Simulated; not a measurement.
# Ca2Yb2C2O6, a composed functional: a self-consistent calculation at fixed positions

Program: an electronic-structure code (development build), plane waves with its own PAW datasets. The cell is a slab in vacuum. It was generated, and needn't be a real material.

## Input

Lengths are in Å, energies in eV and positions fractional. Keys for the starting density, mixing and convergence are left out.

```yaml
crystal:
  lattice:
    - [12.142575, 0.0, 0.0]
    - [-2.457616, -8.37073, 0.0]
    - [0.0, 0.0, 13.700142]
  atoms:
    - { symbol: Ca, position: [0.350222, 0.257678, 0.148485] }
    - { symbol: Ca, position: [0.824215, 0.164318, 0.057786] }
    - { symbol: Yb, position: [0.00594, 0.597954, 0.029612] }
    - { symbol: Yb, position: [0.526018, 0.002915, 0.114673] }
    - { symbol: C, position: [0.46017, 0.643906, 0.129343] }
    - { symbol: C, position: [0.929185, 0.874626, 0.040844] }
    - { symbol: O, position: [0.462717, 0.514143, 0.128075] }
    - { symbol: O, position: [0.959913, 0.824719, 0.114344] }
    - { symbol: O, position: [0.433257, 0.202739, 0.023836] }
    - { symbol: O, position: [0.933492, 0.027408, 0.038317] }
    - { symbol: O, position: [0.440122, 0.704015, 0.050377] }
    - { symbol: O, position: [0.966861, 0.33207, 0.147369] }
kpoints:
  mp_grid: { grid: [2, 2, 1], shift: [0.0, 0.0, 0.0] }
magnetization:
  spin_polarized: false
scf:
  occupations: { method: fermi_dirac, width: 0.0165 }
  lower_state_search: "off"
hamiltonian:
  pseudopotentials: { kind: paw }
  xc: { exchange: b88, correlation: lda }
basis:
  ecutwfc: 420
```

## Result

- Free energy: -35476.6112 eV per cell, -2956.3843 eV per atom (its zero depends on the PAW datasets)
- Energy extrapolated to zero smearing: -35476.6011 eV per cell
- Valence electrons: 112
- k-points at the start of the run: 4
- Spin: not polarised

Electrons near each atom are the smooth valence density's integral over a sphere (radii in Å: Ca 1.40, Yb 1.40, C 1.06, O 0.95). The spheres may overlap, only waves up to 11 Å⁻¹ are summed, and the values aren't ionic charges.

| Atom | Electrons |
|---|---|
| Ca 1 | 8.57 |
| Ca 2 | 8.63 |
| Yb 3 | 21.91 |
| Yb 4 | 21.92 |
| C 5 | 5.84 |
| C 6 | 5.32 |
| O 7 | 6.15 |
| O 8 | 6.03 |
| O 9 | 5.48 |
| O 10 | 5.91 |
| O 11 | 5.93 |
| O 12 | 5.42 |

Long-wave Fourier components of the smooth valence density, as its integral over the cell times exp(-iG·r), in electrons:

| h k l | d, Å | Re | Im |
|---|---|---|---|
| 0 0 1 | 13.700 | 91.1 | -51.7 |
| 1 0 0 | 11.651 | -1.03 | 3.65 |
| 1 0 1 | 8.875 | 4.81 | 16.3 |
| 1 0 -1 | 8.875 | 5.18 | -6.86 |
| 0 1 0 | 8.371 | 8.34 | 0.96 |
| 1 -1 0 | 7.940 | -22.2 | 0.89 |
| 0 1 1 | 7.143 | 1.36 | -3.34 |
| 0 1 -1 | 7.143 | 10.1 | 11.7 |
| 1 -1 1 | 6.870 | -15.6 | 6.54 |
| 1 -1 -1 | 6.870 | -25.0 | -8.61 |
| 0 0 2 | 6.850 | 44.2 | -73.3 |
| 1 1 0 | 6.040 | -21.8 | 25.3 |
| 1 0 2 | 5.905 | 20.3 | 19.8 |
| 1 0 -2 | 5.905 | 16.1 | -7.44 |

This state isn't known to be the ground state.
